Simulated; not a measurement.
# BaP, a composed functional: a self-consistent calculation at fixed positions

Program: an electronic-structure code (development build), plane waves with its own PAW datasets. The cell is a known structure type with other elements put in, then strained and with its atoms displaced. It was generated, and needn't be a real material.

## Input

Lengths are in Å, energies in eV and positions fractional. Keys for the starting density, mixing and convergence are left out.

```yaml
crystal:
  lattice:
    - [-0.065947, 3.035452, 3.029411]
    - [3.05327, -0.06011, 3.023573]
    - [3.043956, 3.020301, -0.050796]
  atoms:
    - { symbol: Ba, position: [0.027502, 0.014022, 0.988969] }
    - { symbol: P, position: [0.498386, 0.502069, 0.522849] }
kpoints:
  mp_grid: { grid: [5, 5, 5], shift: [0.5, 0.0, 0.0] }
magnetization:
  spin_polarized: false
scf:
  occupations: { method: fermi_dirac, width: 0.1354 }
  lower_state_search: "off"
hamiltonian:
  pseudopotentials: { kind: paw }
  xc:
    exchange: { pbe: { weight: 1.0, kappa: 0.492, mu: 0.2702 } }
    correlation: lyp
basis:
  ecutwfc: 420
```

## Result

- Free energy: -6738.9832 eV per cell, -3369.4916 eV per atom (its zero depends on the PAW datasets)
- Energy extrapolated to zero smearing: -6738.8883 eV per cell
- Valence electrons: 15
- k-points at the start of the run: 63
- Spin: not polarised

Electrons near each atom are the smooth valence density's integral over a sphere (radii in Å: Ba 1.40, P 1.39). The spheres may overlap, only waves up to 11 Å⁻¹ are summed, and the values aren't ionic charges.

| Atom | Electrons |
|---|---|
| Ba 1 | 7.48 |
| P 2 | 4.45 |

Long-wave Fourier components of the smooth valence density, as its integral over the cell times exp(-iG·r), in electrons:

| h k l | d, Å | Re | Im |
|---|---|---|---|
| 1 0 0 | 3.570 | 1.92 | -0.81 |
| 0 1 0 | 3.562 | 1.97 | -0.37 |
| 0 0 1 | 3.548 | 2.00 | 0.68 |
| 1 1 1 | 3.470 | 1.88 | -0.48 |
| 0 1 1 | 3.080 | 5.58 | -0.39 |
| 1 0 1 | 3.057 | 5.50 | -0.63 |
| 1 1 0 | 3.051 | 5.41 | -0.90 |
| 1 -1 0 | 2.197 | 2.05 | -0.11 |
| 1 0 -1 | 2.188 | 1.98 | -0.25 |
| 0 1 -1 | 2.176 | 1.96 | -0.14 |
| 1 2 1 | 2.148 | 1.81 | -0.45 |
| 1 1 2 | 2.143 | 1.81 | -0.31 |
| 2 1 1 | 2.143 | 1.76 | -0.54 |
| 1 -1 -1 | 1.875 | 0.52 | -0.13 |

This state isn't known to be the ground state.
